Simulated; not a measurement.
# TbGe2Co2, r2SCAN: a self-consistent calculation at fixed positions

Program: an electronic-structure code (development build), plane waves with its own PAW datasets. The cell matches entry 1006161 of the Crystallography Open Database, at 0.984 times its volume per atom.

## Input

Lengths are in Å, energies in eV and positions fractional. Keys for the starting density, mixing and convergence are left out.

```yaml
crystal:
  lattice:
    - [-1.97905286, 1.97905286, 5.02497388]
    - [1.97905286, -1.97905286, 5.02497388]
    - [1.97905286, 1.97905286, -5.02497388]
  atoms:
    - { symbol: Tb, position: [0.0, 0.0, 0.0], spin: 6.0 }
    - { symbol: Ge, position: [0.3725, 0.3725, 0.0] }
    - { symbol: Ge, position: [0.6275, 0.6275, 0.0] }
    - { symbol: Co, position: [0.75, 0.25, 0.5], spin: 3.0 }
    - { symbol: Co, position: [0.25, 0.75, 0.5], spin: 3.0 }
kpoints:
  mp_grid: { grid: [5, 5, 6], shift: [0.5, 0.5, 0.0] }
magnetization:
  spin_polarized: true
scf:
  occupations: { method: fermi_dirac, width: 0.0126 }
hamiltonian:
  pseudopotentials: { kind: paw }
  xc: r2scan
basis:
  ecutwfc: 500
```

## Result

- Free energy: -28828.5171 eV per cell, -5765.7034 eV per atom (its zero depends on the PAW datasets)
- Energy extrapolated to zero smearing: -28828.5166 eV per cell
- Valence electrons: 81
- k-points at the start of the run: 76 (the crystal's symmetry wasn't imposed)
- Spin: collinear
- Total spin moment of the cell: about 6.0 μB

Electrons near each atom are the smooth valence density's integral over a sphere (radii in Å: Tb 1.40, Ge 1.40, Co 1.39). The spheres may overlap, only waves up to 11 Å⁻¹ are summed, and the values aren't ionic charges. The spin moments are the program's own, from other spheres that don't overlap.

| Atom | Electrons | Spin moment, μB |
|---|---|---|
| Tb 1 | 16.78 | 6.01 |
| Ge 2 | 13.45 | -0.01 |
| Ge 3 | 13.45 | -0.01 |
| Co 4 | 16.91 | -0.83 |
| Co 5 | 16.92 | 0.81 |

Long-wave Fourier components of the smooth valence density, as its integral over the cell times exp(-iG·r), in electrons:

| h k l | d, Å | Re | Im |
|---|---|---|---|
| 1 1 -1 | 5.025 | -15.7 | 0.00 |
| 0 1 0 | 3.683 | -1.76 | 0.00 |
| 0 1 -1 | 3.683 | -1.76 | 0.00 |
| 1 0 0 | 3.683 | -1.76 | 0.00 |
| 1 0 -1 | 3.683 | -1.76 | 0.00 |
| 0 0 1 | 2.799 | 5.04 | 0.00 |
| 1 -1 0 | 2.799 | 5.04 | 0.00 |
| 1 2 -2 | 2.557 | 23.0 | 0.00 |
| 1 2 -1 | 2.557 | 23.0 | 0.00 |
| 2 1 -2 | 2.557 | 23.0 | 0.00 |
| 2 1 -1 | 2.557 | 23.0 | 0.00 |
| 2 2 -2 | 2.513 | 15.1 | 0.00 |
| 0 2 -1 | 2.445 | 31.4 | 0.00 |
| 1 1 -2 | 2.445 | 31.4 | 0.00 |

This state isn't known to be the ground state. An open f shell has many self-consistent states, and a run often ends in a higher one.
